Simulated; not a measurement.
# BeNi, PBE with spin-orbit coupling: a self-consistent calculation at fixed positions

Program: an electronic-structure code (development build), plane waves with its own PAW datasets. The cell is a known structure type with other elements put in, then strained and with its atoms displaced. It was generated, and needn't be a real material.

## Input

Lengths are in Å, energies in eV and positions fractional. Keys for the starting density, mixing and convergence are left out.

```yaml
crystal:
  lattice:
    - [0.025827, 2.353733, 2.271857]
    - [2.273612, 0.011251, 2.286433]
    - [2.284836, 2.379532, 2.7e-05]
  atoms:
    - { symbol: Be, position: [0.987231, 0.999702, 0.012187] }
    - { symbol: Ni, position: [0.476651, 0.514513, 0.511061], spin: 2, spin_axis: [0.69261, 0.72131, 1.0e-05] }
kpoints:
  mp_grid: { grid: [7, 7, 7], shift: [0.5, 0.0, 0.0] }
magnetization:
  noncollinear: true
  spin_orbit: true
scf:
  occupations: { method: fermi_dirac }
hamiltonian:
  pseudopotentials: { kind: paw_fr }
  xc: pbe
basis:
  ecutwfc: 420
```

## Result

- Free energy: -5932.2425 eV per cell, -2966.1213 eV per atom (its zero depends on the PAW datasets)
- Energy extrapolated to zero smearing: -5932.2262 eV per cell
- Valence electrons: 20
- k-points at the start of the run: 343
- Spin: spinor wavefunctions, with every site's spin moment under 0.01 μB

Electrons near each atom are the smooth valence density's integral over a sphere (radii in Å: Be 1.31, Ni 1.38). The spheres may overlap, only waves up to 11 Å⁻¹ are summed, and the values aren't ionic charges.

| Atom | Electrons |
|---|---|
| Be 1 | 1.89 |
| Ni 2 | 17.50 |

Long-wave Fourier components of the smooth valence density, as its integral over the cell times exp(-iG·r), in electrons:

| h k l | d, Å | Re | Im |
|---|---|---|---|
| 1 1 1 | 2.671 | -12.4 | 0.18 |
| 0 0 1 | 2.671 | -12.4 | 0.86 |
| 0 1 0 | 2.654 | -12.3 | 1.17 |
| 1 0 0 | 2.632 | -12.2 | -1.83 |
| 1 0 1 | 2.361 | 12.0 | 0.91 |
| 1 1 0 | 2.279 | 11.6 | 0.65 |
| 0 1 1 | 2.266 | 11.5 | -1.84 |
| 1 1 2 | 1.648 | 8.68 | -0.73 |
| 0 1 -1 | 1.645 | 8.70 | -0.19 |
| 2 1 1 | 1.635 | 8.57 | 1.15 |
| 1 -1 0 | 1.622 | 8.33 | 2.03 |
| 1 2 1 | 1.612 | 8.45 | -0.90 |
| 1 0 -1 | 1.602 | 8.24 | 1.81 |
| 1 0 2 | 1.421 | -7.39 | -0.05 |

This state isn't known to be the ground state.
